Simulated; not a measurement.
# Br6Au2Rb2, PBE: a self-consistent calculation at fixed positions

Program: an electronic-structure code (development build), plane waves with its own PAW datasets. The cell matches entry 1510367 of the Crystallography Open Database, at 1.007 times its volume per atom.

## Input

Lengths are in Å, energies in eV and positions fractional. Keys for the starting density, mixing and convergence are left out.

```yaml
crystal:
  lattice:
    - [0.0, 7.259892, 0.0]
    - [3.174867, -3.629946, 5.510311]
    - [5.365003, 3.629946, -5.510311]
  atoms:
    - { symbol: Br, position: [0.2923, 0.2137, 0.6291] }
    - { symbol: Br, position: [0.7077, 0.7863, 0.3709] }
    - { symbol: Au, position: [0.0, 0.0, 0.0] }
    - { symbol: Rb, position: [0.7662, 0.278, 0.7456] }
    - { symbol: Rb, position: [0.2338, 0.722, 0.2544] }
    - { symbol: Au, position: [0.5, 0.5, 0.5] }
    - { symbol: Br, position: [0.2797, 0.2502, 0.1638] }
    - { symbol: Br, position: [0.1933, 0.7498, 0.8362] }
    - { symbol: Br, position: [0.7203, 0.7498, 0.8362] }
    - { symbol: Br, position: [0.8067, 0.2502, 0.1638] }
kpoints:
  mp_grid: { grid: [3, 3, 3], shift: [0.0, 0.5, 0.5] }
magnetization:
  spin_polarized: false
scf:
  occupations: { method: fermi_dirac }
  lower_state_search: "off"
hamiltonian:
  pseudopotentials: { kind: paw }
  xc: pbe
basis:
  ecutwfc: 420
```

## Result

- Free energy: -49540.6855 eV per cell, -4954.0686 eV per atom (its zero depends on the PAW datasets)
- Energy extrapolated to zero smearing: -49540.6835 eV per cell
- Valence electrons: 98
- k-points at the start of the run: 10
- Spin: not polarised

Electrons near each atom are the smooth valence density's integral over a sphere (radii in Å: Br 1.40, Au 1.40, Rb 1.40). The spheres may overlap, only waves up to 11 Å⁻¹ are summed, and the values aren't ionic charges.

| Atom | Electrons |
|---|---|
| Br 1 | 6.23 |
| Br 2 | 6.23 |
| Au 3 | 17.94 |
| Rb 4 | 7.44 |
| Rb 5 | 7.44 |
| Au 6 | 18.01 |
| Br 7 | 6.10 |
| Br 8 | 6.10 |
| Br 9 | 6.10 |
| Br 10 | 6.10 |

Long-wave Fourier components of the smooth valence density, as its integral over the cell times exp(-iG·r), in electrons:

| h k l | d, Å | Re | Im |
|---|---|---|---|
| 0 0 1 | 7.399 | 3.66 | 0.00 |
| 1 0 0 | 6.063 | 0.18 | 0.00 |
| 1 -1 1 | 6.063 | 0.18 | 0.00 |
| 0 1 -1 | 5.510 | 28.2 | 0.00 |
| 1 -1 0 | 5.486 | 28.9 | 0.00 |
| 1 0 1 | 5.486 | 28.9 | 0.00 |
| 0 1 1 | 4.188 | 30.0 | 0.00 |
| 1 0 -1 | 4.162 | 36.9 | 0.00 |
| 1 -1 2 | 4.162 | 36.9 | 0.00 |
| 0 0 2 | 3.700 | 9.09 | 0.00 |
| 1 -2 1 | 3.661 | 28.6 | 0.00 |
| 1 1 0 | 3.661 | 28.6 | 0.00 |
| 0 1 -2 | 3.635 | 23.1 | 0.00 |
| 1 -1 -1 | 3.633 | -8.87 | 0.00 |

This state isn't known to be the ground state.
